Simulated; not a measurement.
# Cu4Ge4Er3, r2SCAN: a self-consistent calculation at fixed positions

Program: an electronic-structure code (development build), plane waves with its own PAW datasets. The cell matches entry 1532692 of the Crystallography Open Database, at 1.019 times its volume per atom.

## Input

Lengths are in Å, energies in eV and positions fractional. Keys for the starting density, mixing and convergence are left out.

```yaml
crystal:
  lattice:
    - [0.0, 0.0, 4.178764]
    - [0.0, -6.646936, 0.0]
    - [6.938274, 3.323468, -2.089382]
  atoms:
    - { symbol: Cu, position: [0.3282, 0.1402, 0.6564] }
    - { symbol: Cu, position: [0.6718, 0.8598, 0.3436] }
    - { symbol: Cu, position: [0.3282, 0.5162, 0.6564] }
    - { symbol: Cu, position: [0.6718, 0.4838, 0.3436] }
    - { symbol: Ge, position: [0.5, 0.809, 0.0] }
    - { symbol: Ge, position: [0.5, 0.191, 0.0] }
    - { symbol: Ge, position: [0.212, 0.712, 0.424] }
    - { symbol: Ge, position: [0.788, 0.288, 0.576] }
    - { symbol: Er, position: [0.0, 0.5, 0.0] }
    - { symbol: Er, position: [0.133, 0.133, 0.266] }
    - { symbol: Er, position: [0.867, 0.867, 0.734] }
kpoints:
  mp_grid: { grid: [5, 3, 3], shift: [0.0, 0.0, 0.5] }
magnetization:
  spin_polarized: false
scf:
  occupations: { method: fermi_dirac }
hamiltonian:
  pseudopotentials: { kind: paw }
  xc: r2scan
basis:
  ecutwfc: 500
```

## Result

- Free energy: -80033.0555 eV per cell, -7275.7323 eV per atom (its zero depends on the PAW datasets)
- Energy extrapolated to zero smearing: -80032.4743 eV per cell
- Valence electrons: 198
- k-points at the start of the run: 23 (the crystal's symmetry wasn't imposed)
- Spin: not polarised

Electrons near each atom are the smooth valence density's integral over a sphere (radii in Å: Cu 1.40, Ge 1.40, Er 1.40). The spheres may overlap, only waves up to 11 Å⁻¹ are summed, and the values aren't ionic charges.

| Atom | Electrons |
|---|---|
| Cu 1 | 18.77 |
| Cu 2 | 18.77 |
| Cu 3 | 18.77 |
| Cu 4 | 18.77 |
| Ge 5 | 13.26 |
| Ge 6 | 13.26 |
| Ge 7 | 13.26 |
| Ge 8 | 13.26 |
| Er 9 | 19.94 |
| Er 10 | 19.98 |
| Er 11 | 19.98 |

Long-wave Fourier components of the smooth valence density, as its integral over the cell times exp(-iG·r), in electrons:

| h k l | d, Å | Re | Im |
|---|---|---|---|
| 0 0 1 | 6.938 | -21.0 | 0.00 |
| 0 1 0 | 5.995 | -2.84 | 0.00 |
| 0 1 -1 | 5.995 | -2.84 | 0.00 |
| 1 0 0 | 4.001 | -7.99 | 0.00 |
| 1 0 -1 | 4.001 | -7.99 | 0.00 |
| 0 1 1 | 3.797 | 3.21 | 0.00 |
| 0 1 -2 | 3.797 | 3.21 | 0.00 |
| 1 1 -1 | 3.538 | 10.8 | 0.00 |
| 1 -1 0 | 3.538 | 10.8 | 0.00 |
| 0 0 2 | 3.469 | -5.87 | 0.00 |
| 0 2 -1 | 3.324 | 8.34 | 0.00 |
| 1 1 0 | 3.152 | -20.0 | 0.00 |
| 1 1 -2 | 3.152 | -20.0 | 0.00 |
| 1 -1 1 | 3.152 | -20.0 | 0.00 |

This state isn't known to be the ground state.
